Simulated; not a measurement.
# TiCs2Cl6, HSE06: a self-consistent calculation at fixed positions

Program: an electronic-structure code (development build), plane waves with its own PAW datasets. The cell is strained, with displaced atoms. It was generated, and needn't be a real material.

## Input

Lengths are in Å, energies in eV and positions fractional. Keys for the starting density, mixing and convergence are left out.

```yaml
crystal:
  lattice:
    - [-0.016466, 4.940427, 4.954103]
    - [4.941545, -0.007018, 4.944655]
    - [4.945424, 4.934858, -0.010897]
  atoms:
    - { symbol: Ti, position: [0.982075, 0.994097, 0.997299] }
    - { symbol: Cs, position: [0.209295, 0.221922, 0.298959] }
    - { symbol: Cs, position: [0.755559, 0.761448, 0.731532] }
    - { symbol: Cl, position: [0.766307, 0.214052, 0.245437] }
    - { symbol: Cl, position: [0.229546, 0.799311, 0.257205] }
    - { symbol: Cl, position: [0.266915, 0.751559, 0.775619] }
    - { symbol: Cl, position: [0.725609, 0.266361, 0.770022] }
    - { symbol: Cl, position: [0.235728, 0.220084, 0.748962] }
    - { symbol: Cl, position: [0.755048, 0.791574, 0.20579] }
kpoints:
  mp_grid: { grid: [2, 2, 2], shift: [0, 0, 0] }
magnetization:
  spin_polarized: false
scf:
  occupations: { method: fermi_dirac, width: 0.0856 }
hamiltonian:
  pseudopotentials: { kind: paw }
  xc: hse06
basis:
  ecutwfc: 420
```

## Result

The hybrid ran on the mesh above. Its free energy and density were then corrected to a 3×3×3 mesh, by adding the change that a PBE run showed between the two meshes.

- Free energy: -20347.5704 eV per cell, -2260.8412 eV per atom (its zero depends on the PAW datasets)
- Valence electrons: 72
- k-points at the start of the run: 8
- Spin: not polarised

Electrons near each atom are the smooth valence density's integral over a sphere (radii in Å: Ti 1.40, Cs 1.40, Cl 1.28). The spheres may overlap, only waves up to 11 Å⁻¹ are summed, and the values aren't ionic charges.

| Atom | Electrons |
|---|---|
| Ti 1 | 11.09 |
| Cs 2 | 6.73 |
| Cs 3 | 6.71 |
| Cl 4 | 6.28 |
| Cl 5 | 6.25 |
| Cl 6 | 6.27 |
| Cl 7 | 6.25 |
| Cl 8 | 6.27 |
| Cl 9 | 6.34 |

Long-wave Fourier components of the smooth valence density, as the integral over the cell of the density times exp(-iG·r), in electrons:

| h k l | d, Å | Re | Im |
|---|---|---|---|
| 1 0 0 | 5.727 | 12.3 | 1.18 |
| 0 0 1 | 5.718 | 10.4 | 0.56 |
| 0 1 0 | 5.713 | 16.7 | 0.16 |
| 1 1 1 | 5.702 | 12.4 | 1.63 |
| 1 1 0 | 4.955 | 9.67 | -0.98 |
| 0 1 1 | 4.952 | 8.58 | -1.45 |
| 1 0 1 | 4.941 | 8.33 | 0.47 |
| 1 0 -1 | 3.510 | 6.56 | 5.47 |
| 1 -1 0 | 3.502 | 7.77 | 0.51 |
| 0 1 -1 | 3.499 | 7.38 | 5.16 |
| 2 1 1 | 3.498 | 6.59 | 0.94 |
| 1 2 1 | 3.495 | 7.37 | -1.56 |
| 1 1 2 | 3.493 | 7.30 | 6.58 |
| 1 -1 -1 | 2.991 | 4.32 | 0.65 |

This state isn't known to be the ground state.
